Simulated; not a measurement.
# I2Na2O4H8, PBE: a self-consistent calculation at fixed positions

Program: an electronic-structure code (development build), plane waves with its own PAW datasets. The cell is a slab in vacuum. It was generated, and needn't be a real material.

## Input

Lengths are in Å, energies in eV and positions fractional. Keys for the starting density, mixing and convergence are left out.

```yaml
crystal:
  lattice:
    - [7.529032, 0.0, 0.0]
    - [2.114436, 6.829696, 0.0]
    - [0.0, 0.0, 20.83954722]
  atoms:
    - { symbol: I, position: [0.929033, 0.010594, 0.5826783] }
    - { symbol: I, position: [0.55033, 0.632918, 0.54536389] }
    - { symbol: Na, position: [0.317126, 0.345089, 0.48392505] }
    - { symbol: Na, position: [0.495205, 0.882721, 0.41183678] }
    - { symbol: O, position: [0.051691, 0.514859, 0.54279574] }
    - { symbol: O, position: [0.412387, 0.137973, 0.58878906] }
    - { symbol: O, position: [0.627409, 0.122268, 0.43965503] }
    - { symbol: O, position: [0.185328, 0.133206, 0.44176535] }
    - { symbol: H, position: [0.689602, 0.175386, 0.40787834] }
    - { symbol: H, position: [0.128635, 0.065286, 0.47646961] }
    - { symbol: H, position: [0.734134, 0.059925, 0.48027803] }
    - { symbol: H, position: [0.104945, 0.160918, 0.40838837] }
    - { symbol: H, position: [0.934704, 0.489004, 0.5387635] }
    - { symbol: H, position: [0.53968, 0.166159, 0.59212166] }
    - { symbol: H, position: [0.052267, 0.633632, 0.55055359] }
    - { symbol: H, position: [0.446402, 0.986483, 0.5809958] }
kpoints:
  mp_grid: { grid: [3, 3, 1], shift: [0.0, 0.5, 0.0] }
magnetization:
  spin_polarized: false
scf:
  occupations: { method: fermi_dirac }
  lower_state_search: "off"
hamiltonian:
  pseudopotentials: { kind: paw }
  xc: pbe
efield:
  axis: 3
  dipole_correction: true
basis:
  ecutwfc: 420
```

## Result

- Free energy: -20398.7414 eV per cell, -1274.9213 eV per atom (its zero depends on the PAW datasets)
- Energy extrapolated to zero smearing: -20398.7201 eV per cell
- Valence electrons: 84
- k-points at the start of the run: 5
- Spin: not polarised

Electrons near each atom are the smooth valence density's integral over a sphere (radii in Å: I 1.40, Na 1.40, O 0.95, H 0.66). The spheres may overlap, only waves up to 11 Å⁻¹ are summed, and the values aren't ionic charges.

| Atom | Electrons |
|---|---|
| I 1 | 15.04 |
| I 2 | 15.07 |
| Na 3 | 8.30 |
| Na 4 | 8.21 |
| O 5 | 6.10 |
| O 6 | 5.83 |
| O 7 | 5.87 |
| O 8 | 6.01 |
| H 9 | 1.10 |
| H 10 | 0.88 |
| H 11 | 0.66 |
| H 12 | 1.24 |
| H 13 | 1.07 |
| H 14 | 0.88 |
| H 15 | 1.36 |
| H 16 | 0.87 |

Long-wave Fourier components of the smooth valence density, as its integral over the cell times exp(-iG·r), in electrons:

| h k l | d, Å | Re | Im |
|---|---|---|---|
| 0 0 1 | 20.840 | -76.3 | 8.49 |
| 0 0 2 | 10.420 | 55.7 | -14.4 |
| 1 0 0 | 7.192 | -12.8 | -1.97 |
| 0 0 3 | 6.947 | -28.5 | 16.4 |
| 0 1 0 | 6.830 | 14.5 | -5.36 |
| 1 0 1 | 6.799 | 8.41 | 8.68 |
| 1 0 -1 | 6.799 | 15.4 | -3.83 |
| 0 1 1 | 6.490 | -12.7 | 4.00 |
| 0 1 -1 | 6.490 | -8.91 | 5.82 |
| 1 0 2 | 5.919 | -3.21 | -14.0 |
| 1 0 -2 | 5.919 | -15.7 | 6.77 |
| 1 1 0 | 5.900 | -4.48 | -1.38 |
| 0 1 2 | 5.712 | 5.52 | -0.96 |
| 0 1 -2 | 5.712 | -3.44 | -6.55 |

This state isn't known to be the ground state.
